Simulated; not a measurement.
# Nd2Ga4, PBE +U: a self-consistent calculation at fixed positions

Program: an electronic-structure code (development build), plane waves with its own PAW datasets. The cell matches entry 1522483 of the Crystallography Open Database, at 1.007 times its volume per atom.

## Input

Lengths are in Å, energies in eV and positions fractional. Keys for the starting density, mixing and convergence are left out.

```yaml
crystal:
  lattice:
    - [4.28538281, 0.0, 0.0]
    - [-2.14269141, 3.71125178, 0.0]
    - [0.0, 0.0, 8.57076563]
  atoms:
    - { symbol: Nd, position: [0.0, 0.0, 0.0], spin: 3.0 }
    - { symbol: Nd, position: [0.0, 0.0, 0.5], spin: 3.0 }
    - { symbol: Ga, position: [0.3333, 0.6667, 0.25] }
    - { symbol: Ga, position: [0.3333, 0.6667, 0.75] }
    - { symbol: Ga, position: [0.6666, 0.3333, 0.25] }
    - { symbol: Ga, position: [0.6666, 0.3333, 0.75] }
kpoints:
  mp_grid: { grid: [5, 5, 2], shift: [0.0, 0.0, 0.5] }
magnetization:
  spin_polarized: true
scf:
  occupations: { method: fermi_dirac }
hamiltonian:
  pseudopotentials: { kind: paw }
  xc: pbe
  hubbard:
    projectors: all-electron-ortho-atomic
    sites: [{ species: Nd, l: f, u_eff: 2.01 }]
basis:
  ecutwfc: 420
```

## Result

- Free energy: -29797.1587 eV per cell, -4966.1931 eV per atom (its zero depends on the PAW datasets)
- Energy extrapolated to zero smearing: -29797.0884 eV per cell
- Valence electrons: 80
- k-points at the start of the run: 25 (the crystal's symmetry wasn't imposed)
- Spin: collinear
- Total spin moment of the cell: about 6.5 μB

Electrons near each atom are the smooth valence density's integral over a sphere (radii in Å: Nd 1.40, Ga 1.40). The spheres may overlap, only waves up to 11 Å⁻¹ are summed, and the values aren't ionic charges. The spin moments are the program's own, from other spheres that don't overlap.

| Atom | Electrons | Spin moment, μB |
|---|---|---|
| Nd 1 | 11.48 | 3.16 |
| Nd 2 | 11.48 | 3.16 |
| Ga 3 | 12.26 | -0.01 |
| Ga 4 | 12.26 | -0.01 |
| Ga 5 | 12.26 | -0.01 |
| Ga 6 | 12.26 | -0.01 |

Long-wave Fourier components of the smooth valence density, as its integral over the cell times exp(-iG·r), in electrons:

| h k l | d, Å | Re | Im |
|---|---|---|---|
| 0 0 2 | 4.285 | -24.2 | 0.00 |
| 0 1 0 | 3.711 | -3.92 | 0.00 |
| 1 -1 0 | 3.711 | -3.93 | -0.01 |
| 1 0 0 | 3.711 | -3.94 | -0.01 |
| 0 1 2 | 2.805 | 29.3 | 0.00 |
| 0 1 -2 | 2.805 | 29.3 | 0.00 |
| 1 -1 2 | 2.805 | 29.4 | 0.01 |
| 1 -1 -2 | 2.805 | 29.4 | 0.01 |
| 1 0 2 | 2.805 | 29.4 | 0.01 |
| 1 0 -2 | 2.805 | 29.4 | 0.01 |
| 1 -2 0 | 2.143 | 36.5 | 0.01 |
| 1 1 0 | 2.143 | 36.5 | 0.01 |
| 0 0 4 | 2.143 | 36.5 | 0.00 |
| 2 -1 0 | 2.143 | 36.5 | 0.02 |

A later search on this cell and these settings reached a lower state, so the state above isn't the ground state. An open f shell has many self-consistent states, and a run often ends in a higher one.
